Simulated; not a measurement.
# Yb2Pt2, PBE: a self-consistent calculation at fixed positions

Program: an electronic-structure code (development build), plane waves with its own PAW datasets. The cell is a known structure type with other elements put in, at an estimated volume. It was generated, and needn't be a real material.

## Input

Lengths are in Å, energies in eV and positions fractional. Keys for the starting density, mixing and convergence are left out.

```yaml
crystal:
  lattice:
    - [3.591718, 0.0, 0.0]
    - [1.795859, -5.028499, 0.0]
    - [0.0, 0.0, -4.241702]
  atoms:
    - { symbol: Yb, position: [0.131, 0.738, 0.75] }
    - { symbol: Yb, position: [0.869, 0.262, 0.25] }
    - { symbol: Pt, position: [0.416, 0.168, 0.75] }
    - { symbol: Pt, position: [0.584, 0.832, 0.25] }
kpoints:
  mp_grid: { grid: [5, 4, 4], shift: [0.0, 0.0, 0.5] }
magnetization:
  spin_polarized: false
scf:
  occupations: { method: fermi_dirac }
  lower_state_search: "off"
hamiltonian:
  pseudopotentials: { kind: paw }
  xc: pbe
basis:
  ecutwfc: 420
```

## Result

- Free energy: -52639.5349 eV per cell, -13159.8837 eV per atom (its zero depends on the PAW datasets)
- Energy extrapolated to zero smearing: -52639.4016 eV per cell
- Valence electrons: 84
- k-points at the start of the run: 22
- Spin: not polarised

Electrons near each atom are the smooth valence density's integral over a sphere (radii in Å: Yb 1.40, Pt 1.40). The spheres may overlap, only waves up to 11 Å⁻¹ are summed, and the values aren't ionic charges.

| Atom | Electrons |
|---|---|
| Yb 1 | 22.30 |
| Yb 2 | 22.30 |
| Pt 3 | 17.25 |
| Pt 4 | 17.25 |

Long-wave Fourier components of the smooth valence density, as the integral over the cell of the density times exp(-iG·r), in electrons:

| h k l | d, Å | Re | Im |
|---|---|---|---|
| 0 1 0 | 5.029 | 11.6 | 0.00 |
| 1 0 0 | 3.382 | 3.06 | 0.00 |
| 1 1 0 | 3.382 | 3.06 | 0.00 |
| 0 1 1 | 3.242 | -13.9 | 0.00 |
| 0 1 -1 | 3.242 | 13.9 | 0.00 |
| 1 0 1 | 2.645 | 31.8 | 0.00 |
| 1 0 -1 | 2.645 | -31.8 | 0.00 |
| 1 1 1 | 2.645 | -31.8 | 0.00 |
| 1 1 -1 | 2.645 | 31.8 | 0.00 |
| 0 2 0 | 2.514 | -38.2 | 0.00 |
| 1 -1 0 | 2.451 | -22.1 | 0.00 |
| 1 2 0 | 2.451 | -22.1 | 0.00 |
| 0 2 1 | 2.163 | 16.3 | 0.00 |
| 0 2 -1 | 2.163 | -16.3 | 0.00 |

This state isn't known to be the ground state.
